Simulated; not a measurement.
# GdBi2O4I, PBE: a self-consistent calculation at fixed positions

Program: an electronic-structure code (development build), plane waves with its own PAW datasets. The cell matches entry 1526543 of the Crystallography Open Database, at 1.029 times its volume per atom.

## Input

Lengths are in Å, energies in eV and positions fractional. Keys for the starting density, mixing and convergence are left out.

```yaml
crystal:
  lattice:
    - [3.962811, 0.0, 0.0]
    - [0.0, 3.962811, 0.0]
    - [0.0, 0.0, 9.668545]
  atoms:
    - { symbol: Gd, position: [0.0, 0.0, 0.0] }
    - { symbol: Bi, position: [0.5, 0.5, 0.7396] }
    - { symbol: Bi, position: [0.5, 0.5, 0.2604] }
    - { symbol: O, position: [0.5, 0.0, 0.856] }
    - { symbol: O, position: [0.0, 0.5, 0.856] }
    - { symbol: O, position: [0.5, 0.0, 0.144] }
    - { symbol: O, position: [0.0, 0.5, 0.144] }
    - { symbol: I, position: [0.0, 0.0, 0.5] }
kpoints:
  mp_grid: { grid: [5, 5, 2], shift: [0.0, 0.0, 0.0] }
magnetization:
  spin_polarized: false
scf:
  occupations: { method: fermi_dirac }
  lower_state_search: "off"
hamiltonian:
  pseudopotentials: { kind: paw }
  xc: pbe
basis:
  ecutwfc: 420
```

## Result

- Free energy: -43905.4437 eV per cell, -5488.1805 eV per atom (its zero depends on the PAW datasets)
- Energy extrapolated to zero smearing: -43905.0880 eV per cell
- Valence electrons: 89
- k-points at the start of the run: 12
- Spin: not polarised

Electrons near each atom are the smooth valence density's integral over a sphere (radii in Å: Gd 1.40, Bi 1.40, O 0.95, I 1.40). The spheres may overlap, only waves up to 11 Å⁻¹ are summed, and the values aren't ionic charges.

| Atom | Electrons |
|---|---|
| Gd 1 | 15.82 |
| Bi 2 | 12.66 |
| Bi 3 | 12.66 |
| O 4 | 5.65 |
| O 5 | 5.65 |
| O 6 | 5.65 |
| O 7 | 5.65 |
| I 8 | 15.12 |

Long-wave Fourier components of the smooth valence density, as its integral over the cell times exp(-iG·r), in electrons:

| h k l | d, Å | Re | Im |
|---|---|---|---|
| 0 0 1 | 9.668 | 13.5 | 0.00 |
| 0 0 2 | 4.834 | 0.42 | 0.00 |
| 0 1 0 | 3.963 | 5.41 | 0.00 |
| 1 0 0 | 3.963 | 5.41 | 0.00 |
| 0 1 1 | 3.667 | 1.75 | 0.00 |
| 0 1 -1 | 3.667 | 1.75 | 0.00 |
| 1 0 1 | 3.667 | 1.75 | 0.00 |
| 1 0 -1 | 3.667 | 1.75 | 0.00 |
| 0 0 3 | 3.223 | -13.5 | 0.00 |
| 0 1 2 | 3.065 | 36.9 | 0.00 |
| 0 1 -2 | 3.065 | 36.9 | 0.00 |
| 1 0 2 | 3.065 | 36.9 | 0.00 |
| 1 0 -2 | 3.065 | 36.9 | 0.00 |
| 1 1 0 | 2.802 | 16.7 | 0.00 |

This state isn't known to be the ground state.
